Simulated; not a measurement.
# Rh4Sr2, a composed functional: a self-consistent calculation at fixed positions

Program: an electronic-structure code (development build), plane waves with its own PAW datasets. The cell is strained, with displaced atoms. It was generated, and needn't be a real material.

## Input

Lengths are in Å, energies in eV and positions fractional. Keys for the starting density, mixing and convergence are left out.

```yaml
crystal:
  lattice:
    - [0.119532, 3.97202, 3.858862]
    - [3.816576, 0.133968, 3.844426]
    - [3.867078, 4.008085, 0.083467]
  atoms:
    - { symbol: Rh, position: [0.618529, 0.632926, 0.627001] }
    - { symbol: Rh, position: [0.132698, 0.641915, 0.635753] }
    - { symbol: Rh, position: [0.601766, 0.639425, 0.114595] }
    - { symbol: Rh, position: [0.616909, 0.117028, 0.650354] }
    - { symbol: Sr, position: [0.014125, 0.989639, 0.012255] }
    - { symbol: Sr, position: [0.253426, 0.282455, 0.253694] }
kpoints:
  mp_grid: { grid: [3, 3, 2], shift: [0, 0, 0] }
magnetization:
  spin_polarized: false
scf:
  occupations: { method: gaussian, width: 0.0356 }
hamiltonian:
  pseudopotentials: { kind: paw }
  xc:
    exchange: pbe
    correlation: pbe
    exx: { coeff: 0.449, omega: 0.195 }
basis:
  ecutwfc: 420
```

## Result

The hybrid ran on the mesh above. Its free energy and density were then corrected to a 4×4×4 mesh, by adding the change that a PBE run showed between the two meshes.

- Free energy: -32724.2176 eV per cell, -5454.0363 eV per atom (its zero depends on the PAW datasets)
- Valence electrons: 88
- k-points at the start of the run: 10
- Spin: not polarised

Electrons near each atom are the smooth valence density's integral over a sphere (radii in Å: Rh 1.40, Sr 1.40). The spheres may overlap, only waves up to 11 Å⁻¹ are summed, and the values aren't ionic charges.

| Atom | Electrons |
|---|---|
| Rh 1 | 16.34 |
| Rh 2 | 16.37 |
| Rh 3 | 16.37 |
| Rh 4 | 16.38 |
| Sr 5 | 8.17 |
| Sr 6 | 8.17 |

Long-wave Fourier components of the smooth valence density, as its integral over the cell times exp(-iG·r), in electrons:

| h k l | d, Å | Re | Im |
|---|---|---|---|
| 1 1 1 | 4.559 | -12.1 | -12.0 |
| 0 0 1 | 4.429 | -9.80 | 15.0 |
| 1 0 0 | 4.374 | -15.5 | 9.20 |
| 0 1 0 | 4.355 | -11.0 | 15.9 |
| 1 0 1 | 3.919 | -2.34 | -1.05 |
| 1 1 0 | 3.809 | 1.43 | 0.96 |
| 0 1 1 | 3.779 | -1.13 | 1.36 |
| 1 1 2 | 2.782 | 7.57 | -8.44 |
| 2 1 1 | 2.766 | 7.94 | 3.17 |
| 1 2 1 | 2.706 | 6.98 | -3.99 |
| 0 1 -1 | 2.698 | 8.08 | -1.41 |
| 1 -1 0 | 2.663 | 7.32 | 2.72 |
| 1 0 -1 | 2.659 | 7.47 | 1.54 |
| 2 1 2 | 2.399 | 14.9 | -14.6 |

This state isn't known to be the ground state.
